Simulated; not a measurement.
# ZnSnW6, BLYP: a self-consistent calculation at fixed positions

Program: an electronic-structure code (development build), plane waves with its own PAW datasets. The cell is disordered. It was generated, and needn't be a real material.

## Input

Lengths are in Å, energies in eV and positions fractional. Keys for the starting density, mixing and convergence are left out.

```yaml
crystal:
  lattice:
    - [5.245285, 0.734605, 0.654054]
    - [0.17742, 5.653794, -1.532279]
    - [0.177435, 0.846872, 4.930002]
  atoms:
    - { symbol: Zn, position: [0.840888, 0.880573, 0.470221] }
    - { symbol: Sn, position: [0.214312, 0.689557, 0.628527] }
    - { symbol: W, position: [0.70785, 0.594161, 0.802526] }
    - { symbol: W, position: [0.058734, 0.243263, 0.494285] }
    - { symbol: W, position: [0.450496, 0.902082, 0.235839] }
    - { symbol: W, position: [0.567913, 0.33897, 0.373829] }
    - { symbol: W, position: [0.284606, 0.368894, 0.959094] }
    - { symbol: W, position: [0.965262, 0.028603, 0.008092] }
kpoints:
  mp_grid: { grid: [4, 3, 4], shift: [0.0, 0.0, 0.5] }
magnetization:
  spin_polarized: false
scf:
  occupations: { method: fermi_dirac }
  lower_state_search: "off"
hamiltonian:
  pseudopotentials: { kind: paw }
  xc: blyp
basis:
  ecutwfc: 420
```

## Result

- Free energy: -71814.3320 eV per cell, -8976.7915 eV per atom (its zero depends on the PAW datasets)
- Energy extrapolated to zero smearing: -71814.2082 eV per cell
- Valence electrons: 110
- k-points at the start of the run: 24
- Spin: not polarised

Electrons near each atom are the smooth valence density's integral over a sphere (radii in Å: Zn 1.40, Sn 1.40, W 1.40). The spheres may overlap, only waves up to 11 Å⁻¹ are summed, and the values aren't ionic charges.

| Atom | Electrons |
|---|---|
| Zn 1 | 11.83 |
| Sn 2 | 12.88 |
| W 3 | 12.45 |
| W 4 | 12.59 |
| W 5 | 12.43 |
| W 6 | 12.50 |
| W 7 | 12.33 |
| W 8 | 12.42 |

Long-wave Fourier components of the smooth valence density, as its integral over the cell times exp(-iG·r), in electrons:

| h k l | d, Å | Re | Im |
|---|---|---|---|
| 0 1 0 | 5.769 | 1.24 | -0.59 |
| 1 0 0 | 5.191 | 3.38 | -2.77 |
| 0 0 1 | 4.889 | -10.5 | -0.32 |
| 1 1 0 | 4.184 | 6.88 | 2.83 |
| 0 1 -1 | 3.971 | 9.52 | 13.9 |
| 1 0 1 | 3.962 | -1.64 | 7.35 |
| 1 -1 0 | 3.599 | 18.4 | 7.78 |
| 0 1 1 | 3.528 | -8.87 | -20.2 |
| 1 1 1 | 3.294 | -3.15 | -2.22 |
| 1 0 -1 | 3.258 | -5.75 | -14.5 |
| 1 -1 1 | 3.239 | 9.43 | 6.69 |
| 1 1 -1 | 3.075 | -3.08 | -5.56 |
| 0 2 0 | 2.884 | -4.22 | 13.1 |
| 1 2 0 | 2.699 | -1.04 | -0.14 |

This state isn't known to be the ground state.
